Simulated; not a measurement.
# Be8Fe4, PBEsol +U: a self-consistent calculation at fixed positions

Program: an electronic-structure code (development build), plane waves with its own PAW datasets. The cell is strained, with displaced atoms. It was generated, and needn't be a real material.

## Input

Lengths are in Å, energies in eV and positions fractional. Keys for the starting density, mixing and convergence are left out.

```yaml
crystal:
  lattice:
    - [4.167468, 0.098737, 0.117416]
    - [-1.998225, 3.593438, -0.13789]
    - [0.19104, -0.148762, 7.225089]
  atoms:
    - { symbol: Be, position: [0.816808, 0.662458, 0.256193] }
    - { symbol: Be, position: [0.15784, 0.846449, 0.740479] }
    - { symbol: Be, position: [0.351571, 0.181342, 0.236737] }
    - { symbol: Be, position: [0.150733, 0.32558, 0.752104] }
    - { symbol: Be, position: [0.835253, 0.175407, 0.243731] }
    - { symbol: Be, position: [0.657788, 0.849402, 0.757115] }
    - { symbol: Be, position: [0.978927, 0.993125, 0.000969] }
    - { symbol: Be, position: [0.978213, 0.985086, 0.50746] }
    - { symbol: Fe, position: [0.336606, 0.688977, 0.063397] }
    - { symbol: Fe, position: [0.661483, 0.30797, 0.55592] }
    - { symbol: Fe, position: [0.315634, 0.683183, 0.446402] }
    - { symbol: Fe, position: [0.656754, 0.307206, 0.92842] }
kpoints:
  mp_grid: { grid: [5, 5, 3], shift: [0.5, 0.0, 0.0] }
magnetization:
  spin_polarized: false
scf:
  occupations: { method: fermi_dirac }
  lower_state_search: "off"
hamiltonian:
  pseudopotentials: { kind: paw }
  xc: pbesol
  hubbard:
    projectors: all-electron-ortho-atomic
    sites: [{ species: Fe, l: d, u_eff: 5.77 }]
basis:
  ecutwfc: 420
```

## Result

- Free energy: -18497.7382 eV per cell, -1541.4782 eV per atom (its zero depends on the PAW datasets)
- Energy extrapolated to zero smearing: -18497.6726 eV per cell
- Valence electrons: 80
- k-points at the start of the run: 38
- Spin: not polarised

Electrons near each atom are the smooth valence density's integral over a sphere (radii in Å: Be 1.31, Fe 1.40). The spheres may overlap, only waves up to 11 Å⁻¹ are summed, and the values aren't ionic charges.

| Atom | Electrons |
|---|---|
| Be 1 | 2.40 |
| Be 2 | 2.54 |
| Be 3 | 2.41 |
| Be 4 | 2.47 |
| Be 5 | 2.48 |
| Be 6 | 2.54 |
| Be 7 | 2.42 |
| Be 8 | 2.46 |
| Fe 9 | 15.90 |
| Fe 10 | 15.96 |
| Fe 11 | 15.92 |
| Fe 12 | 15.95 |

Eigenvalues of the Hubbard occupation matrices (for one spin):

- Fe 9 3d: 0.14 0.78 0.84 0.90 0.92
- Fe 10 3d: 0.22 0.72 0.86 0.89 0.91
- Fe 11 3d: 0.14 0.79 0.85 0.88 0.92
- Fe 12 3d: 0.16 0.78 0.84 0.88 0.93

Long-wave Fourier components of the smooth valence density, as its integral over the cell times exp(-iG·r), in electrons:

| h k l | d, Å | Re | Im |
|---|---|---|---|
| 0 0 1 | 7.212 | -0.77 | 0.99 |
| 1 0 0 | 3.689 | -22.7 | -0.59 |
| 0 1 0 | 3.637 | -16.0 | -0.48 |
| 0 0 2 | 3.606 | 32.4 | 0.21 |
| 1 -1 0 | 3.537 | -28.2 | -0.72 |
| 1 0 1 | 3.321 | -15.5 | -0.40 |
| 0 1 -1 | 3.307 | -14.8 | -0.30 |
| 1 -1 1 | 3.266 | 14.4 | 0.66 |
| 1 0 -1 | 3.249 | 12.8 | 1.18 |
| 0 1 1 | 3.191 | 16.1 | 0.53 |
| 1 -1 -1 | 3.092 | -11.1 | 0.96 |
| 0 1 -2 | 2.619 | -13.2 | 1.42 |
| 1 -1 2 | 2.617 | -16.0 | -0.25 |
| 1 0 2 | 2.615 | -16.2 | -1.33 |

This state isn't known to be the ground state.
